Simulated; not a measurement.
# AlAg2ScPtF6Zn, PBE: a self-consistent calculation at fixed positions

Program: an electronic-structure code (development build), plane waves with its own PAW datasets. The cell is a stack of two films. It was generated, and needn't be a real material.

## Input

Lengths are in Å, energies in eV and positions fractional. Keys for the starting density, mixing and convergence are left out.

```yaml
crystal:
  lattice:
    - [4.774884, -0.168478, -0.009905]
    - [2.533346, -4.37848, -0.206824]
    - [-0.018574, 0.437114, 9.382311]
  atoms:
    - { symbol: Al, position: [0.409504, 0.890873, 0.049932] }
    - { symbol: Ag, position: [0.784555, 0.127292, 0.155442] }
    - { symbol: Ag, position: [0.47541, 0.805791, 0.332527] }
    - { symbol: Sc, position: [0.07203, 0.530838, 0.264651] }
    - { symbol: Pt, position: [0.364884, 0.534312, 0.508398] }
    - { symbol: F, position: [0.737065, 0.626296, 0.929733] }
    - { symbol: F, position: [0.380348, 0.230151, 0.904797] }
    - { symbol: F, position: [0.95364, 0.96154, 0.914296] }
    - { symbol: F, position: [0.618728, 0.334322, 0.652881] }
    - { symbol: F, position: [0.000854, 0.66341, 0.67534] }
    - { symbol: F, position: [0.32203, 0.900975, 0.667495] }
    - { symbol: Zn, position: [0.694222, 0.94078, 0.762143] }
kpoints:
  mp_grid: { grid: [5, 4, 2], shift: [0.5, 0.0, 0.5] }
magnetization:
  spin_polarized: false
scf:
  occupations: { method: fermi_dirac }
  lower_state_search: "off"
hamiltonian:
  pseudopotentials: { kind: paw }
  xc: pbe
basis:
  ecutwfc: 420
```

## Result

- Free energy: -38541.4462 eV per cell, -3211.7872 eV per atom (its zero depends on the PAW datasets)
- Energy extrapolated to zero smearing: -38541.3780 eV per cell
- Valence electrons: 124
- k-points at the start of the run: 20
- Spin: not polarised

Electrons near each atom are the smooth valence density's integral over a sphere (radii in Å: Al 1.40, Ag 1.40, Sc 1.40, Pt 1.40, F 0.96, Zn 1.40). The spheres may overlap, only waves up to 11 Å⁻¹ are summed, and the values aren't ionic charges.

| Atom | Electrons |
|---|---|
| Al 1 | 2.44 |
| Ag 2 | 18.03 |
| Ag 3 | 18.20 |
| Sc 4 | 9.54 |
| Pt 5 | 17.19 |
| F 6 | 6.72 |
| F 7 | 6.68 |
| F 8 | 6.68 |
| F 9 | 6.79 |
| F 10 | 6.89 |
| F 11 | 6.65 |
| Zn 12 | 13.10 |

Long-wave Fourier components of the smooth valence density, as its integral over the cell times exp(-iG·r), in electrons:

| h k l | d, Å | Re | Im |
|---|---|---|---|
| 0 0 1 | 9.351 | -6.22 | -1.20 |
| 0 0 2 | 4.676 | -16.6 | -0.12 |
| 1 1 0 | 4.290 | 8.28 | 15.5 |
| 0 1 0 | 4.272 | 5.84 | 15.4 |
| 1 0 0 | 4.046 | -17.6 | 9.57 |
| 0 1 -1 | 4.031 | 22.2 | -18.9 |
| 1 1 -1 | 3.970 | 4.12 | 10.6 |
| 1 1 1 | 3.833 | -19.4 | -1.98 |
| 1 0 1 | 3.775 | 16.2 | 22.8 |
| 0 1 1 | 3.756 | 18.9 | -12.6 |
| 1 0 -1 | 3.654 | 18.8 | 22.9 |
| 0 1 -2 | 3.312 | -0.79 | -5.54 |
| 1 1 -2 | 3.236 | 0.73 | 20.7 |
| 1 0 2 | 3.130 | 4.15 | -23.2 |

This state isn't known to be the ground state.
